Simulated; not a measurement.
# Eu2Ir3Si5, PBE: a self-consistent calculation at fixed positions

Program: an electronic-structure code (development build), plane waves with its own PAW datasets. The cell is a known structure type with other elements put in, then strained and with its atoms displaced. It was generated, and needn't be a real material.

## Input

Lengths are in Å, energies in eV and positions fractional. Keys for the starting density, mixing and convergence are left out.

```yaml
crystal:
  lattice:
    - [0.025235, 4.38241, -0.004885]
    - [0.509331, -2.19357, 5.977021]
    - [7.647839, -2.150107, -0.278955]
  atoms:
    - { symbol: Eu, position: [0.079801, 0.426166, 0.248332] }
    - { symbol: Eu, position: [0.362329, 0.57694, 0.75096] }
    - { symbol: Ir, position: [0.868142, 0.890683, 0.419211] }
    - { symbol: Ir, position: [0.569407, 0.138295, 0.602507] }
    - { symbol: Si, position: [0.488174, 0.085829, 0.890288] }
    - { symbol: Si, position: [0.541599, 0.933621, 0.122952] }
    - { symbol: Ir, position: [0.029989, 0.982167, 0.000391] }
    - { symbol: Si, position: [0.724835, 0.474578, 0.477436] }
    - { symbol: Si, position: [0.347367, 0.967378, 0.304684] }
    - { symbol: Si, position: [0.053254, 0.022028, 0.718172] }
kpoints:
  mp_grid: { grid: [5, 3, 3], shift: [0.5, 0.0, 0.5] }
magnetization:
  spin_polarized: false
scf:
  occupations: { method: fermi_dirac }
  lower_state_search: "off"
hamiltonian:
  pseudopotentials: { kind: paw }
  xc: pbe
basis:
  ecutwfc: 420
```

## Result

- Free energy: -56504.3166 eV per cell, -5650.4317 eV per atom (its zero depends on the PAW datasets)
- Energy extrapolated to zero smearing: -56503.4215 eV per cell
- Valence electrons: 105
- k-points at the start of the run: 23
- Spin: not polarised

Electrons near each atom are the smooth valence density's integral over a sphere (radii in Å: Eu 1.40, Ir 1.40, Si 1.40). The spheres may overlap, only waves up to 11 Å⁻¹ are summed, and the values aren't ionic charges.

| Atom | Electrons |
|---|---|
| Eu 1 | 14.76 |
| Eu 2 | 14.69 |
| Ir 3 | 16.14 |
| Ir 4 | 16.28 |
| Si 5 | 4.62 |
| Si 6 | 4.62 |
| Ir 7 | 16.44 |
| Si 8 | 3.74 |
| Si 9 | 4.18 |
| Si 10 | 4.32 |

Long-wave Fourier components of the smooth valence density, as its integral over the cell times exp(-iG·r), in electrons:

| h k l | d, Å | Re | Im |
|---|---|---|---|
| 0 0 1 | 7.655 | -10.5 | 1.17 |
| 0 1 0 | 5.990 | 18.2 | -0.62 |
| 0 1 1 | 4.837 | 2.47 | 2.87 |
| 0 1 -1 | 4.606 | 0.74 | 1.77 |
| 1 0 0 | 4.001 | 8.64 | -2.58 |
| 1 -1 -1 | 3.983 | 5.33 | 1.66 |
| 1 -1 0 | 3.970 | 6.13 | 10.5 |
| 1 0 -1 | 3.945 | 6.89 | 10.3 |
| 0 0 2 | 3.828 | -2.17 | -0.53 |
| 0 1 2 | 3.302 | 19.5 | 2.29 |
| 1 0 1 | 3.247 | 14.1 | -36.3 |
| 1 -1 -2 | 3.215 | 19.0 | -39.7 |
| 1 -1 1 | 3.194 | 9.24 | 0.04 |
| 1 0 -2 | 3.160 | 9.93 | 4.24 |

This state isn't known to be the ground state.
